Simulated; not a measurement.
# HoB6, r2SCAN: a self-consistent calculation at fixed positions

Program: an electronic-structure code (development build), plane waves with its own PAW datasets. The cell is a crystal's, with a point defect. It was generated, and needn't be a real material.

## Input

Lengths are in Å, energies in eV and positions fractional. Keys for the starting density, mixing and convergence are left out.

```yaml
crystal:
  lattice:
    - [4.063831, 0.025197, 0.011385]
    - [0.025197, 4.07002, 0.00752]
    - [0.011385, 0.00752, 4.107074]
  atoms:
    - { symbol: Ho, position: [0.991027, 0.979184, 0.002519] }
    - { symbol: B, position: [0.215212, 0.491641, 0.508696] }
    - { symbol: B, position: [0.493652, 0.196858, 0.474034] }
    - { symbol: B, position: [0.801741, 0.507976, 0.50716] }
    - { symbol: B, position: [0.516904, 0.790831, 0.501193] }
    - { symbol: B, position: [0.506607, 0.489557, 0.200996] }
    - { symbol: B, position: [0.5051, 0.51464, 0.790296] }
kpoints:
  mp_grid: { grid: [5, 5, 5], shift: [0.0, 0.5, 0.5] }
magnetization:
  spin_polarized: false
scf:
  occupations: { method: gaussian, width: 0.2399 }
  lower_state_search: standard
hamiltonian:
  pseudopotentials: { kind: paw }
  xc: r2scan
basis:
  ecutwfc: 500
```

## Result

- Free energy: -12270.4852 eV per cell, -1752.9265 eV per atom (its zero depends on the PAW datasets)
- Energy extrapolated to zero smearing: -12270.2976 eV per cell
- Valence electrons: 39
- k-points at the start of the run: 63
- Spin: not polarised

Electrons near each atom are the smooth valence density's integral over a sphere (radii in Å: Ho 1.40, B 1.15). The spheres may overlap, only waves up to 11 Å⁻¹ are summed, and the values aren't ionic charges.

| Atom | Electrons |
|---|---|
| Ho 1 | 18.84 |
| B 2 | 3.80 |
| B 3 | 3.72 |
| B 4 | 3.76 |
| B 5 | 3.87 |
| B 6 | 3.73 |
| B 7 | 3.79 |

Long-wave Fourier components of the smooth valence density, as the integral over the cell of the density times exp(-iG·r), in electrons:

| h k l | d, Å | Re | Im |
|---|---|---|---|
| 0 0 1 | 4.107 | 9.09 | -0.34 |
| 0 1 0 | 4.070 | 8.98 | 2.21 |
| 1 0 0 | 4.064 | 9.02 | 1.14 |
| 1 0 1 | 2.897 | 14.5 | 0.76 |
| 0 1 1 | 2.896 | 13.9 | 1.22 |
| 1 1 0 | 2.893 | 13.9 | 2.37 |
| 0 1 -1 | 2.886 | 14.6 | 2.13 |
| 1 0 -1 | 2.881 | 14.3 | 0.70 |
| 1 -1 0 | 2.858 | 14.5 | -0.94 |
| 1 1 1 | 2.373 | 13.3 | 1.93 |
| 1 1 -1 | 2.358 | 12.6 | 2.19 |
| 1 -1 1 | 2.347 | 12.2 | -1.06 |
| 1 -1 -1 | 2.344 | 12.8 | -0.80 |
| 0 0 2 | 2.054 | 11.1 | -0.30 |

This state isn't known to be the ground state. Spin polarisation was switched off, and a magnetic state may lie much lower.
